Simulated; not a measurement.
# Te6Na2Rh2, a composed functional: a self-consistent calculation at fixed positions

Program: an electronic-structure code (development build), plane waves with its own PAW datasets. The cell is a known structure type with other elements put in, at an estimated volume. It was generated, and needn't be a real material.

## Input

Lengths are in Å, energies in eV and positions fractional. Keys for the starting density, mixing and convergence are left out.

```yaml
crystal:
  lattice:
    - [3.826221, 0.0, 0.0]
    - [1.91311, -6.358764, 0.0]
    - [0.0, 0.0, -9.35854]
  atoms:
    - { symbol: Te, position: [0.9251, 0.1498, 0.75] }
    - { symbol: Te, position: [0.0749, 0.8502, 0.25] }
    - { symbol: Te, position: [0.6245, 0.751, 0.9431] }
    - { symbol: Te, position: [0.3755, 0.249, 0.4431] }
    - { symbol: Te, position: [0.3755, 0.249, 0.0569] }
    - { symbol: Te, position: [0.6245, 0.751, 0.5569] }
    - { symbol: Na, position: [0.2558, 0.4884, 0.75] }
    - { symbol: Na, position: [0.7442, 0.5116, 0.25] }
    - { symbol: Rh, position: [0.0, 0.0, 0.0] }
    - { symbol: Rh, position: [0.0, 0.0, 0.5] }
kpoints:
  mp_grid: { grid: [5, 3, 2], shift: [0.5, 0.0, 0.5] }
magnetization:
  spin_polarized: false
scf:
  occupations: { method: gaussian, width: 0.0125 }
  lower_state_search: "off"
hamiltonian:
  pseudopotentials: { kind: paw }
  xc: { exchange: r2scan, correlation: pbe }
basis:
  ecutwfc: 500
```

## Result

- Free energy: -57776.3078 eV per cell, -5777.6308 eV per atom (its zero depends on the PAW datasets)
- Energy extrapolated to zero smearing: -57776.3073 eV per cell
- Valence electrons: 148
- k-points at the start of the run: 8
- Spin: not polarised

Electrons near each atom are the smooth valence density's integral over a sphere (radii in Å: Te 1.40, Na 1.40, Rh 1.40). The spheres may overlap, only waves up to 11 Å⁻¹ are summed, and the values aren't ionic charges.

| Atom | Electrons |
|---|---|
| Te 1 | 14.23 |
| Te 2 | 14.23 |
| Te 3 | 14.22 |
| Te 4 | 14.22 |
| Te 5 | 14.22 |
| Te 6 | 14.22 |
| Na 7 | 8.39 |
| Na 8 | 8.39 |
| Rh 9 | 16.78 |
| Rh 10 | 16.78 |

Long-wave Fourier components of the smooth valence density, as its integral over the cell times exp(-iG·r), in electrons:

| h k l | d, Å | Re | Im |
|---|---|---|---|
| 0 1 0 | 6.359 | 30.7 | 0.00 |
| 0 1 1 | 5.260 | 4.05 | 0.00 |
| 0 1 -1 | 5.260 | -4.05 | 0.00 |
| 0 0 2 | 4.679 | 25.1 | 0.00 |
| 0 1 2 | 3.769 | 26.6 | 0.00 |
| 0 1 -2 | 3.769 | 26.6 | 0.00 |
| 1 0 0 | 3.664 | 12.6 | 0.00 |
| 1 1 0 | 3.664 | 12.6 | 0.00 |
| 1 1 1 | 3.412 | 5.86 | 0.00 |
| 1 1 -1 | 3.412 | -5.86 | 0.00 |
| 1 0 1 | 3.412 | -5.86 | 0.00 |
| 1 0 -1 | 3.412 | 5.86 | 0.00 |
| 0 2 0 | 3.179 | -9.57 | 0.00 |
| 0 2 1 | 3.010 | 15.6 | 0.00 |

This state isn't known to be the ground state.
